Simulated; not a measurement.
# Y12Mg12Ga12, a composed functional: a self-consistent calculation at fixed positions

Program: an electronic-structure code (development build), plane waves with its own PAW datasets. The cell is a crystal's, with a point defect. It was generated, and needn't be a real material.

## Input

Lengths are in Å, energies in eV and positions fractional. Keys for the starting density, mixing and convergence are left out.

```yaml
crystal:
  lattice:
    - [11.484828, 6.797705, -3.922132]
    - [-3.496057, 6.430178, 4.218183]
    - [3.911634, -6.462219, 4.60549]
  atoms:
    - { symbol: "Y", position: [0.281665, 0.744206, 0.031193] }
    - { symbol: "Y", position: [0.280211, 0.237573, 0.527254] }
    - { symbol: "Y", position: [0.780698, 0.23449, 0.031147] }
    - { symbol: "Y", position: [0.786168, 0.76821, 0.54369] }
    - { symbol: "Y", position: [0.215899, 0.447455, 0.245498] }
    - { symbol: "Y", position: [0.208866, 0.969246, 0.735379] }
    - { symbol: "Y", position: [0.707737, 0.966573, 0.256139] }
    - { symbol: Mg, position: [0.713694, 0.475956, 0.760231] }
    - { symbol: "Y", position: [0.003362, 0.0388, 0.468559] }
    - { symbol: "Y", position: [0.000369, 0.52689, 0.963626] }
    - { symbol: "Y", position: [0.493006, 0.526403, 0.462074] }
    - { symbol: "Y", position: [0.499533, 0.029987, 0.962078] }
    - { symbol: Ga, position: [0.159312, 0.830215, 0.334929] }
    - { symbol: Ga, position: [0.164618, 0.332466, 0.83829] }
    - { symbol: Ga, position: [0.663154, 0.330865, 0.347323] }
    - { symbol: Ga, position: [0.674129, 0.828989, 0.830625] }
    - { symbol: Ga, position: [0.332751, 0.168184, 0.155639] }
    - { symbol: Ga, position: [0.325458, 0.670851, 0.646399] }
    - { symbol: Ga, position: [0.830504, 0.66861, 0.17342] }
    - { symbol: Ga, position: [0.837734, 0.15963, 0.662194] }
    - { symbol: Ga, position: [0.999962, 0.249062, 0.260996] }
    - { symbol: Ga, position: [0.002018, 0.749094, 0.748956] }
    - { symbol: Ga, position: [0.499289, 0.741772, 0.244903] }
    - { symbol: Ga, position: [0.503804, 0.251641, 0.752514] }
    - { symbol: Mg, position: [0.126693, 0.981127, 0.115449] }
    - { symbol: Mg, position: [0.120012, 0.500391, 0.622712] }
    - { symbol: Mg, position: [0.624176, 0.500191, 0.133752] }
    - { symbol: Mg, position: [0.627871, 0.997719, 0.630073] }
    - { symbol: Mg, position: [0.380105, 0.366303, 0.005286] }
    - { symbol: Mg, position: [0.38037, 0.872434, 0.502059] }
    - { symbol: Mg, position: [0.876979, 0.874928, 0.005231] }
    - { symbol: Mg, position: [0.880268, 0.381796, 0.51123] }
    - { symbol: Mg, position: [0.998189, 0.615416, 0.369685] }
    - { symbol: Mg, position: [0.007969, 0.12531, 0.889316] }
    - { symbol: Mg, position: [0.49967, 0.128616, 0.378041] }
    - { symbol: "Y", position: [0.493749, 0.625988, 0.872343] }
kpoints:
  mp_grid: { grid: [2, 3, 3], shift: [0.5, 0.0, 0.5] }
magnetization:
  spin_polarized: false
scf:
  occupations: { method: fermi_dirac, width: 0.014 }
  lower_state_search: "off"
hamiltonian:
  pseudopotentials: { kind: paw }
  xc: { exchange: r2scan, correlation: pbe }
basis:
  ecutwfc: 500
```

## Result

- Free energy: -114919.4053 eV per cell, -3192.2057 eV per atom (its zero depends on the PAW datasets)
- Energy extrapolated to zero smearing: -114919.4019 eV per cell
- Valence electrons: 408
- k-points at the start of the run: 9
- Spin: not polarised

Electrons near each atom are the smooth valence density's integral over a sphere (radii in Å: Y 1.40, Mg 1.40, Ga 1.40). The spheres may overlap, only waves up to 11 Å⁻¹ are summed, and the values aren't ionic charges.

| Atom | Electrons |
|---|---|
| Y 1 | 8.74 |
| Y 2 | 8.72 |
| Y 3 | 8.71 |
| Y 4 | 8.74 |
| Y 5 | 8.75 |
| Y 6 | 8.75 |
| Y 7 | 8.72 |
| Mg 8 | 8.68 |
| Y 9 | 8.73 |
| Y 10 | 8.73 |
| Y 11 | 8.76 |
| Y 12 | 8.77 |
| Ga 13 | 12.08 |
| Ga 14 | 12.11 |
| Ga 15 | 12.04 |
| Ga 16 | 12.11 |
| Ga 17 | 12.13 |
| Ga 18 | 12.14 |
| Ga 19 | 12.02 |
| Ga 20 | 12.05 |
| Ga 21 | 12.01 |
| Ga 22 | 12.02 |
| Ga 23 | 12.06 |
| Ga 24 | 12.03 |
| Mg 25 | 8.90 |
| Mg 26 | 8.90 |
| Mg 27 | 8.89 |
| Mg 28 | 8.90 |
| Mg 29 | 8.93 |
| Mg 30 | 8.91 |
| Mg 31 | 8.84 |
| Mg 32 | 8.84 |
| Mg 33 | 8.90 |
| Mg 34 | 8.90 |
| Mg 35 | 8.88 |
| Y 36 | 8.91 |

Long-wave Fourier components of the smooth valence density, as its integral over the cell times exp(-iG·r), in electrons:

| h k l | d, Å | Re | Im |
|---|---|---|---|
| 1 0 0 | 13.487 | 1.27 | -1.79 |
| 0 0 1 | 7.576 | -1.97 | 0.14 |
| 0 1 -1 | 7.427 | 1.09 | -2.89 |
| 1 0 -1 | 7.329 | 0.21 | -2.28 |
| 0 1 0 | 7.260 | 1.64 | -0.04 |
| 1 -1 0 | 7.016 | 2.83 | 0.58 |
| 2 0 0 | 6.744 | 9.00 | -3.78 |
| 1 1 -1 | 6.525 | 3.19 | 1.29 |
| 1 -1 1 | 6.486 | 9.76 | -3.21 |
| 1 0 1 | 6.061 | -2.42 | 1.59 |
| 1 1 0 | 5.910 | -0.88 | 2.52 |
| 2 0 -1 | 5.697 | -1.94 | 1.57 |
| 2 -1 0 | 5.535 | -2.45 | 2.35 |
| 2 1 -1 | 5.010 | 2.45 | 3.02 |

This state isn't known to be the ground state.
